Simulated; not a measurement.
# Lu2Sr2Cu2S6, r2SCAN: a self-consistent calculation at fixed positions

Program: an electronic-structure code (development build), plane waves with its own PAW datasets. The cell is strained, with displaced atoms. It was generated, and needn't be a real material.

## Input

Lengths are in Å, energies in eV and positions fractional. Keys for the starting density, mixing and convergence are left out.

```yaml
crystal:
  lattice:
    - [4.000743, -0.024482, 0.005614]
    - [2.040905, -6.514115, -0.012012]
    - [-0.014385, -0.022933, -10.206869]
  atoms:
    - { symbol: Lu, position: [0.018892, 0.01626, 0.005435] }
    - { symbol: Lu, position: [0.035471, 0.982824, 0.545568] }
    - { symbol: Sr, position: [0.768813, 0.498921, 0.742085] }
    - { symbol: Sr, position: [0.31345, 0.497805, 0.274426] }
    - { symbol: Cu, position: [0.474261, 0.100811, 0.744022] }
    - { symbol: Cu, position: [0.482883, 0.955645, 0.23903] }
    - { symbol: S, position: [0.339394, 0.236924, 0.945334] }
    - { symbol: S, position: [0.593249, 0.760027, 0.420911] }
    - { symbol: S, position: [0.734601, 0.717964, 0.072311] }
    - { symbol: S, position: [0.388063, 0.264278, 0.561473] }
    - { symbol: S, position: [0.122687, 0.801005, 0.7538] }
    - { symbol: S, position: [0.948297, 0.166551, 0.243665] }
kpoints:
  mp_grid: { grid: [5, 3, 2], shift: [0.0, 0.5, 0.5] }
magnetization:
  spin_polarized: false
scf:
  occupations: { method: fermi_dirac }
  lower_state_search: "off"
hamiltonian:
  pseudopotentials: { kind: paw }
  xc: r2scan
basis:
  ecutwfc: 500
```

## Result

- Free energy: -55315.6110 eV per cell, -4609.6342 eV per atom (its zero depends on the PAW datasets)
- Energy extrapolated to zero smearing: -55315.6108 eV per cell
- Valence electrons: 144
- k-points at the start of the run: 15
- Spin: not polarised

Electrons near each atom are the smooth valence density's integral over a sphere (radii in Å: Lu 1.40, Sr 1.40, Cu 1.40, S 1.32). The spheres may overlap, only waves up to 11 Å⁻¹ are summed, and the values aren't ionic charges.

| Atom | Electrons |
|---|---|
| Lu 1 | 22.95 |
| Lu 2 | 22.90 |
| Sr 3 | 8.03 |
| Sr 4 | 8.01 |
| Cu 5 | 18.77 |
| Cu 6 | 18.81 |
| S 7 | 5.56 |
| S 8 | 5.49 |
| S 9 | 5.37 |
| S 10 | 5.52 |
| S 11 | 5.50 |
| S 12 | 5.51 |

Long-wave Fourier components of the smooth valence density, as the integral over the cell of the density times exp(-iG·r), in electrons:

| h k l | d, Å | Re | Im |
|---|---|---|---|
| 0 0 1 | 10.207 | 0.32 | 4.80 |
| 0 1 0 | 6.502 | 63.6 | -5.22 |
| 0 1 1 | 5.495 | 16.1 | -1.88 |
| 0 1 -1 | 5.472 | -10.5 | -5.79 |
| 0 0 2 | 5.103 | -5.75 | -15.5 |
| 0 1 2 | 4.023 | 16.0 | -11.7 |
| 0 1 -2 | 4.005 | 15.9 | 18.7 |
| 1 1 0 | 3.837 | 5.39 | -5.77 |
| 1 0 0 | 3.810 | 2.70 | -11.6 |
| 1 1 -1 | 3.593 | 6.87 | -6.50 |
| 1 1 1 | 3.590 | -11.7 | 0.74 |
| 1 0 -1 | 3.575 | 4.80 | -3.53 |
| 1 0 1 | 3.565 | 3.32 | 9.44 |
| 0 0 3 | 3.402 | 8.27 | 10.7 |

This state isn't known to be the ground state.
